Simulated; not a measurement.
# MnCo, PBE: a self-consistent calculation at fixed positions

Program: an electronic-structure code (development build), plane waves with its own PAW datasets. The cell is a known structure type with other elements put in, at an estimated volume. It was generated, and needn't be a real material.

## Input

Lengths are in Å, energies in eV and positions fractional. Keys for the starting density, mixing and convergence are left out.

```yaml
crystal:
  lattice:
    - [2.64407403, 0.0, 0.0]
    - [-1.32203702, 2.28983528, 0.0]
    - [0.0, 0.0, 4.28339993]
  atoms:
    - { symbol: Mn, position: [0.333333333, 0.666666667, 0.25], spin: 4.48, spin_axis: [0.0, 0.0, 1.0] }
    - { symbol: Co, position: [0.666666667, 0.333333333, 0.75], spin: 2.99, spin_axis: [0.86603, 0.0, -0.5] }
kpoints:
  mp_grid: { grid: [8, 8, 4], shift: [0.0, 0.0, 0.5] }
magnetization:
  noncollinear: true
  spin_orbit: false
scf:
  occupations: { method: cold, width: 0.0943 }
hamiltonian:
  pseudopotentials: { kind: paw }
  xc: pbe
basis:
  ecutwfc: 420
```

## Result

The moments were held by a constraint that the input above leaves out: spin_locking {"lock_directions": true}.

- Free energy: -9024.3017 eV per cell, -4512.1508 eV per atom (its zero depends on the PAW datasets)
- Energy extrapolated to zero smearing: -9024.3027 eV per cell
- Valence electrons: 32
- k-points at the start of the run: 20
- Spin: spinor wavefunctions
- Total spin moment of the cell: about (1.2, 0.0, 0.9) μB

Electrons near each atom are the smooth valence density's integral over a sphere (radii in Å: Mn 1.40, Co 1.39). The spheres may overlap, only waves up to 11 Å⁻¹ are summed, and the values aren't ionic charges. The spin moments are the program's own, under a smooth weight round each atom that overlaps its neighbours', so an atom can show some of a neighbour's spin and they needn't add up to the total.

| Atom | Electrons | Spin moment (x, y, z), μB |
|---|---|---|
| Mn 1 | 14.60 | -0.01, 0.00, 1.55 |
| Co 2 | 16.61 | 1.21, 0.00, -0.69 |

Long-wave Fourier components of the smooth valence density, as its integral over the cell times exp(-iG·r), in electrons:

| h k l | d, Å | Re | Im |
|---|---|---|---|
| 0 0 1 | 4.283 | 0.00 | 2.14 |
| 0 1 0 | 2.290 | -9.51 | -1.86 |
| 1 0 0 | 2.290 | -9.51 | 1.86 |
| 1 -1 0 | 2.290 | -9.51 | -1.86 |
| 0 0 2 | 2.142 | -18.0 | 0.00 |
| 0 1 1 | 2.019 | 14.8 | -1.04 |
| 0 1 -1 | 2.019 | -14.8 | 1.04 |
| 1 0 1 | 2.019 | -14.8 | -1.04 |
| 1 0 -1 | 2.019 | 14.8 | 1.04 |
| 1 -1 1 | 2.019 | 14.8 | -1.04 |
| 1 -1 -1 | 2.019 | -14.8 | 1.04 |
| 0 1 2 | 1.564 | 6.50 | 1.65 |
| 0 1 -2 | 1.564 | 6.50 | 1.65 |
| 1 0 2 | 1.564 | 6.50 | -1.65 |
